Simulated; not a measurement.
# CuEr, HSE06: a self-consistent calculation at fixed positions

Program: an electronic-structure code (development build), plane waves with its own PAW datasets. The cell matches entry 1524956 of the Crystallography Open Database, at 0.977 times its volume per atom.

## Input

Lengths are in Å, energies in eV and positions fractional. Keys for the starting density, mixing and convergence are left out.

```yaml
crystal:
  lattice:
    - [3.39800493, 0.0, 0.0]
    - [0.0, 3.39800493, 0.0]
    - [0.0, 0.0, 3.39800493]
  atoms:
    - { symbol: Cu, position: [0.0, 0.0, 0.0], spin: 1.0 }
    - { symbol: Er, position: [0.5, 0.5, 0.5], spin: 3.0 }
kpoints:
  mp_grid: { grid: [3, 3, 3], shift: [0, 0, 0] }
magnetization:
  spin_polarized: true
scf:
  occupations: { method: fermi_dirac }
  lower_state_search: full
hamiltonian:
  pseudopotentials: { kind: paw }
  xc: hse06
basis:
  ecutwfc: 420
```

## Result

The hybrid ran on the mesh above. Its free energy and density were then corrected to a 5×5×5 mesh, by adding the change that a PBE run showed between the two meshes.

- Free energy: -18711.9751 eV per cell, -9355.9876 eV per atom (its zero depends on the PAW datasets)
- Valence electrons: 41
- Spin: collinear
- Total spin moment of the cell: about 3.1 μB

Electrons near each atom are the smooth valence density's integral over a sphere (radii in Å: Cu 1.40, Er 1.40). The spheres may overlap, only waves up to 11 Å⁻¹ are summed, and the values aren't ionic charges. The spin moments are the program's own, from other spheres that don't overlap.

| Atom | Electrons | Spin moment, μB |
|---|---|---|
| Cu 1 | 18.63 | 0.11 |
| Er 2 | 19.77 | 3.16 |

Long-wave Fourier components of the smooth valence density, as its integral over the cell times exp(-iG·r), in electrons:

| h k l | d, Å | Re | Im |
|---|---|---|---|
| 0 1 1 | 2.403 | 25.1 | 0.00 |
| 0 1 -1 | 2.403 | 25.1 | 0.00 |
| 1 0 1 | 2.403 | 25.1 | 0.00 |
| 1 0 -1 | 2.403 | 25.1 | 0.00 |
| 1 1 0 | 2.403 | 25.1 | 0.00 |
| 1 -1 0 | 2.403 | 25.1 | 0.00 |
| 1 1 1 | 1.962 | 1.19 | 0.00 |
| 1 1 -1 | 1.962 | 1.22 | 0.00 |
| 1 -1 1 | 1.962 | 1.22 | 0.00 |
| 1 -1 -1 | 1.962 | 1.22 | 0.00 |
| 0 0 2 | 1.699 | 18.0 | 0.00 |
| 0 2 0 | 1.699 | 18.0 | 0.00 |
| 2 0 0 | 1.699 | 18.0 | 0.00 |
| 0 1 2 | 1.520 | 2.03 | 0.00 |

This state isn't known to be the ground state. A hybrid can settle in a wrong state on a partly filled d or f shell, so these values are doubtful.
